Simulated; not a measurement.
# Se8Ta6, PBE: a self-consistent calculation at fixed positions

Program: an electronic-structure code (development build), plane waves with its own PAW datasets. The cell is disordered. It was generated, and needn't be a real material.

## Input

Lengths are in Å, energies in eV and positions fractional. Keys for the starting density, mixing and convergence are left out.

```yaml
crystal:
  lattice:
    - [6.27555, -1.175611, -0.039509]
    - [0.413115, 6.382054, -1.736831]
    - [-1.44378, -0.447711, 5.91102]
  atoms:
    - { symbol: Se, position: [0.24962, 0.157641, 0.896388] }
    - { symbol: Se, position: [0.344278, 0.519163, 0.964161] }
    - { symbol: Se, position: [0.756371, 0.011645, 0.933006] }
    - { symbol: Se, position: [0.926553, 0.794025, 0.681541] }
    - { symbol: Ta, position: [0.727476, 0.752624, 0.240152] }
    - { symbol: Ta, position: [0.335265, 0.773499, 0.731977] }
    - { symbol: Ta, position: [0.525578, 0.112864, 0.238271] }
    - { symbol: Ta, position: [0.187232, 0.799893, 0.261505] }
    - { symbol: Se, position: [0.517343, 0.093783, 0.649064] }
    - { symbol: Se, position: [0.07921, 0.338829, 0.1727] }
    - { symbol: Se, position: [0.433717, 0.535572, 0.352894] }
    - { symbol: Se, position: [0.833525, 0.451843, 0.383441] }
    - { symbol: Ta, position: [0.661675, 0.500107, 0.738116] }
    - { symbol: Ta, position: [0.017411, 0.170971, 0.506503] }
kpoints:
  mp_grid: { grid: [3, 3, 3], shift: [0.0, 0.5, 0.0] }
magnetization:
  spin_polarized: false
scf:
  occupations: { method: fermi_dirac }
  lower_state_search: "off"
hamiltonian:
  pseudopotentials: { kind: paw }
  xc: pbe
basis:
  ecutwfc: 420
```

## Result

- Free energy: -103330.9248 eV per cell, -7380.7803 eV per atom (its zero depends on the PAW datasets)
- Energy extrapolated to zero smearing: -103330.7778 eV per cell
- Valence electrons: 206
- k-points at the start of the run: 14
- Spin: not polarised

Electrons near each atom are the smooth valence density's integral over a sphere (radii in Å: Se 1.40, Ta 1.40). The spheres may overlap, only waves up to 11 Å⁻¹ are summed, and the values aren't ionic charges.

| Atom | Electrons |
|---|---|
| Se 1 | 15.90 |
| Se 2 | 15.85 |
| Se 3 | 15.57 |
| Se 4 | 15.69 |
| Ta 5 | 11.54 |
| Ta 6 | 11.56 |
| Ta 7 | 11.53 |
| Ta 8 | 11.34 |
| Se 9 | 15.61 |
| Se 10 | 15.72 |
| Se 11 | 15.94 |
| Se 12 | 15.91 |
| Ta 13 | 11.45 |
| Ta 14 | 11.28 |

Long-wave Fourier components of the smooth valence density, as its integral over the cell times exp(-iG·r), in electrons:

| h k l | d, Å | Re | Im |
|---|---|---|---|
| 0 1 0 | 6.097 | -3.77 | -3.37 |
| 1 0 0 | 6.085 | -10.7 | -2.96 |
| 0 0 1 | 5.506 | -0.58 | -1.72 |
| 0 1 -1 | 5.170 | 13.4 | -32.8 |
| 1 -1 0 | 4.840 | 9.71 | 7.77 |
| 1 0 -1 | 4.815 | -4.46 | -9.41 |
| 1 1 -1 | 4.124 | 4.18 | 14.9 |
| 1 1 0 | 3.918 | -5.19 | 4.95 |
| 1 -1 1 | 3.778 | 28.8 | 31.7 |
| 1 0 1 | 3.607 | -5.70 | -24.3 |
| 1 -1 -1 | 3.507 | -2.83 | 17.4 |
| 0 1 1 | 3.485 | 1.18 | 18.0 |
| 0 2 -1 | 3.233 | -8.09 | -1.86 |
| 2 0 -1 | 3.053 | -22.4 | -0.43 |

This state isn't known to be the ground state.
